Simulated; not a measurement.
# F6MnSn, a composed functional: a self-consistent calculation at fixed positions

Program: an electronic-structure code (development build), plane waves with its own PAW datasets. The cell is a known structure type with other elements put in, at an estimated volume. It was generated, and needn't be a real material.

## Input

Lengths are in Å, energies in eV and positions fractional. Keys for the starting density, mixing and convergence are left out.

```yaml
crystal:
  lattice:
    - [5.102531, 0.0, 0.0]
    - [-2.479738, 4.514348, 0.0]
    - [0.067468, -2.692213, 4.82099]
  atoms:
    - { symbol: F, position: [0.2508, 0.8537, 0.7367] }
    - { symbol: F, position: [0.7492, 0.1463, 0.2633] }
    - { symbol: F, position: [0.5758, 0.4399, 0.7232] }
    - { symbol: F, position: [0.4242, 0.5601, 0.2768] }
    - { symbol: F, position: [0.8644, 0.1243, 0.7376] }
    - { symbol: F, position: [0.1356, 0.8757, 0.2624] }
    - { symbol: Mn, position: [0.0, 0.0, 0.0] }
    - { symbol: Sn, position: [0.5, 0.0, 0.5] }
kpoints:
  mp_grid: { grid: [4, 5, 4], shift: [0.0, 0.0, 0.0] }
magnetization:
  spin_polarized: false
scf:
  occupations: { method: cold, width: 0.0363 }
  lower_state_search: "off"
hamiltonian:
  pseudopotentials: { kind: paw }
  xc: { exchange: { rpbe: 0.69, rpw86: 0.31 }, correlation: pbe }
basis:
  ecutwfc: 420
```

## Result

- Free energy: -14825.4021 eV per cell, -1853.1753 eV per atom (its zero depends on the PAW datasets)
- Energy extrapolated to zero smearing: -14825.4016 eV per cell
- Valence electrons: 71
- k-points at the start of the run: 42
- Spin: not polarised

Electrons near each atom are the smooth valence density's integral over a sphere (radii in Å: F 0.96, Mn 1.40, Sn 1.40). The spheres may overlap, only waves up to 11 Å⁻¹ are summed, and the values aren't ionic charges.

| Atom | Electrons |
|---|---|
| F 1 | 6.76 |
| F 2 | 6.76 |
| F 3 | 6.76 |
| F 4 | 6.76 |
| F 5 | 6.76 |
| F 6 | 6.76 |
| Mn 7 | 14.11 |
| Sn 8 | 13.33 |

Long-wave Fourier components of the smooth valence density, as the integral over the cell of the density times exp(-iG·r), in electrons:

| h k l | d, Å | Re | Im |
|---|---|---|---|
| 0 0 1 | 4.821 | -2.30 | 0.00 |
| 1 0 0 | 4.332 | -0.95 | 0.00 |
| 1 -1 0 | 4.234 | -0.48 | 0.00 |
| 0 1 -1 | 4.223 | -0.75 | 0.00 |
| 0 1 0 | 3.941 | 25.9 | 0.00 |
| 1 -1 1 | 3.745 | 24.4 | 0.00 |
| 1 0 -1 | 3.714 | 24.3 | 0.00 |
| 1 0 1 | 2.885 | 16.7 | 0.00 |
| 1 -1 -1 | 2.814 | 13.4 | 0.00 |
| 0 1 -2 | 2.733 | 13.8 | 0.00 |
| 1 1 -1 | 2.604 | 7.15 | 0.00 |
| 1 -2 1 | 2.572 | -0.17 | 0.00 |
| 2 -1 0 | 2.550 | 0.19 | 0.00 |
| 0 1 1 | 2.510 | 5.58 | 0.00 |

This state isn't known to be the ground state. Spin polarisation was switched off, and a magnetic state may lie much lower.
